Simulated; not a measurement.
# Li2SnIn2, r2SCAN: a self-consistent calculation at fixed positions

Program: an electronic-structure code (development build), plane waves with its own PAW datasets. The cell is a crystal's, with a point defect. It was generated, and needn't be a real material.

## Input

Lengths are in Å, energies in eV and positions fractional. Keys for the starting density, mixing and convergence are left out.

```yaml
crystal:
  lattice:
    - [-6.803949, 3.401288, 3.407196]
    - [3.402062, 0.001231, 3.40614]
    - [3.403578, 3.404781, -0.000285]
  atoms:
    - { symbol: Li, position: [0.221699, 0.791674, 0.802726] }
    - { symbol: Li, position: [0.739135, 0.246487, 0.209723] }
    - { symbol: Sn, position: [0.515285, 0.612756, 0.467177] }
    - { symbol: In, position: [0.137668, 0.41347, 0.389374] }
    - { symbol: In, position: [0.602699, 0.918809, 0.787528] }
kpoints:
  mp_grid: { grid: [3, 5, 5], shift: [0.5, 0.0, 0.0] }
magnetization:
  spin_polarized: false
scf:
  occupations: { method: fermi_dirac }
  lower_state_search: "off"
hamiltonian:
  pseudopotentials: { kind: paw }
  xc: r2scan
basis:
  ecutwfc: 500
```

## Result

- Free energy: -17671.4589 eV per cell, -3534.2918 eV per atom (its zero depends on the PAW datasets)
- Energy extrapolated to zero smearing: -17671.4212 eV per cell
- Valence electrons: 46
- k-points at the start of the run: 38
- Spin: not polarised

Electrons near each atom are the smooth valence density's integral over a sphere (radii in Å: Li 1.40, Sn 1.40, In 1.40). The spheres may overlap, only waves up to 11 Å⁻¹ are summed, and the values aren't ionic charges.

| Atom | Electrons |
|---|---|
| Li 1 | 2.51 |
| Li 2 | 2.44 |
| Sn 3 | 12.34 |
| In 4 | 11.37 |
| In 5 | 11.57 |

Long-wave Fourier components of the smooth valence density, as its integral over the cell times exp(-iG·r), in electrons:

| h k l | d, Å | Re | Im |
|---|---|---|---|
| 1 0 0 | 7.860 | -14.1 | -0.65 |
| 0 1 0 | 4.107 | -6.92 | 6.30 |
| 0 0 1 | 4.106 | -13.8 | 1.01 |
| 1 -1 -1 | 4.105 | -8.57 | -6.94 |
| 1 0 -1 | 3.932 | 9.34 | 14.0 |
| 0 1 1 | 3.932 | 5.64 | 13.4 |
| 2 0 0 | 3.930 | 6.92 | -20.8 |
| 1 -1 0 | 3.930 | -0.92 | 22.2 |
| 1 1 0 | 3.406 | -6.15 | -2.70 |
| 1 0 1 | 3.404 | -2.03 | -2.64 |
| 2 -1 -1 | 3.402 | -5.00 | 2.54 |
| 1 1 1 | 3.125 | -1.12 | 0.37 |
| 2 0 -1 | 3.125 | -10.0 | 4.09 |
| 2 -1 0 | 3.122 | -4.92 | -6.20 |

This state isn't known to be the ground state.
